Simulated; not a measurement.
# In2Sb4Se8Cl2, r2SCAN: a self-consistent calculation at fixed positions

Program: an electronic-structure code (development build), plane waves with its own PAW datasets. The cell is a slab in vacuum. It was generated, and needn't be a real material.

## Input

Lengths are in Å, energies in eV and positions fractional. Keys for the starting density, mixing and convergence are left out.

```yaml
crystal:
  lattice:
    - [10.877659, 0.0, 0.0]
    - [-5.081659, 10.775679, 0.0]
    - [0.0, 0.0, 20.50036113]
  atoms:
    - { symbol: In, position: [0.055383, 0.488979, 0.56329632] }
    - { symbol: In, position: [0.874709, 0.555653, 0.44094891] }
    - { symbol: Sb, position: [0.286337, 0.251263, 0.51500661] }
    - { symbol: Sb, position: [0.644539, 0.7965, 0.49347815] }
    - { symbol: Sb, position: [0.63706, 0.104279, 0.56196409] }
    - { symbol: Sb, position: [0.306781, 0.910075, 0.44706824] }
    - { symbol: Se, position: [0.031935, 0.678465, 0.53633788] }
    - { symbol: Se, position: [0.913885, 0.381637, 0.44451458] }
    - { symbol: Se, position: [0.455418, 0.126982, 0.4367322] }
    - { symbol: Se, position: [0.431757, 0.893611, 0.55810345] }
    - { symbol: Se, position: [0.073193, 0.263887, 0.58537316] }
    - { symbol: Se, position: [0.857477, 0.783517, 0.41462684] }
    - { symbol: Se, position: [0.160267, 0.029773, 0.51061308] }
    - { symbol: Se, position: [0.83309, 0.077463, 0.47744242] }
    - { symbol: Cl, position: [0.283939, 0.546362, 0.47235222] }
    - { symbol: Cl, position: [0.62905, 0.499613, 0.50301566] }
kpoints:
  mp_grid: { grid: [2, 2, 1], shift: [0.5, 0.5, 0.0] }
magnetization:
  spin_polarized: false
scf:
  occupations: { method: methfessel_paxton, width: 0.0116 }
  lower_state_search: "off"
hamiltonian:
  pseudopotentials: { kind: paw }
  xc: r2scan
efield:
  axis: 3
  dipole_correction: true
basis:
  ecutwfc: 500
```

## Result

- Free energy: -83210.4630 eV per cell, -5200.6539 eV per atom (its zero depends on the PAW datasets)
- Energy extrapolated to zero smearing: -83210.4630 eV per cell
- Valence electrons: 228
- k-points at the start of the run: 2
- Spin: not polarised

Electrons near each atom are the smooth valence density's integral over a sphere (radii in Å: In 1.40, Sb 1.40, Se 1.40, Cl 1.28). The spheres may overlap, only waves up to 11 Å⁻¹ are summed, and the values aren't ionic charges.

| Atom | Electrons |
|---|---|
| In 1 | 11.29 |
| In 2 | 11.47 |
| Sb 3 | 12.87 |
| Sb 4 | 12.64 |
| Sb 5 | 12.81 |
| Sb 6 | 12.94 |
| Se 7 | 15.02 |
| Se 8 | 15.07 |
| Se 9 | 15.00 |
| Se 10 | 14.97 |
| Se 11 | 14.79 |
| Se 12 | 14.75 |
| Se 13 | 14.98 |
| Se 14 | 14.64 |
| Cl 15 | 6.12 |
| Cl 16 | 6.14 |

Long-wave Fourier components of the smooth valence density, as its integral over the cell times exp(-iG·r), in electrons:

| h k l | d, Å | Re | Im |
|---|---|---|---|
| 0 0 1 | 20.500 | -213 | -2.77 |
| 0 1 0 | 10.776 | 25.6 | -4.84 |
| 0 0 2 | 10.250 | 172 | 5.06 |
| 1 0 0 | 9.838 | 27.0 | -2.57 |
| 1 -1 0 | 9.580 | -31.1 | -8.95 |
| 0 1 1 | 9.538 | -14.6 | 4.07 |
| 0 1 -1 | 9.538 | -34.4 | 4.21 |
| 1 0 1 | 8.870 | -10.5 | 4.14 |
| 1 0 -1 | 8.870 | -37.1 | 2.23 |
| 1 -1 1 | 8.679 | 10.2 | 2.96 |
| 1 -1 -1 | 8.679 | 46.1 | 14.3 |
| 0 1 2 | 7.427 | 6.12 | -2.42 |
| 0 1 -2 | 7.427 | 37.0 | -2.14 |
| 1 0 2 | 7.098 | -7.66 | -6.22 |

This state isn't known to be the ground state.
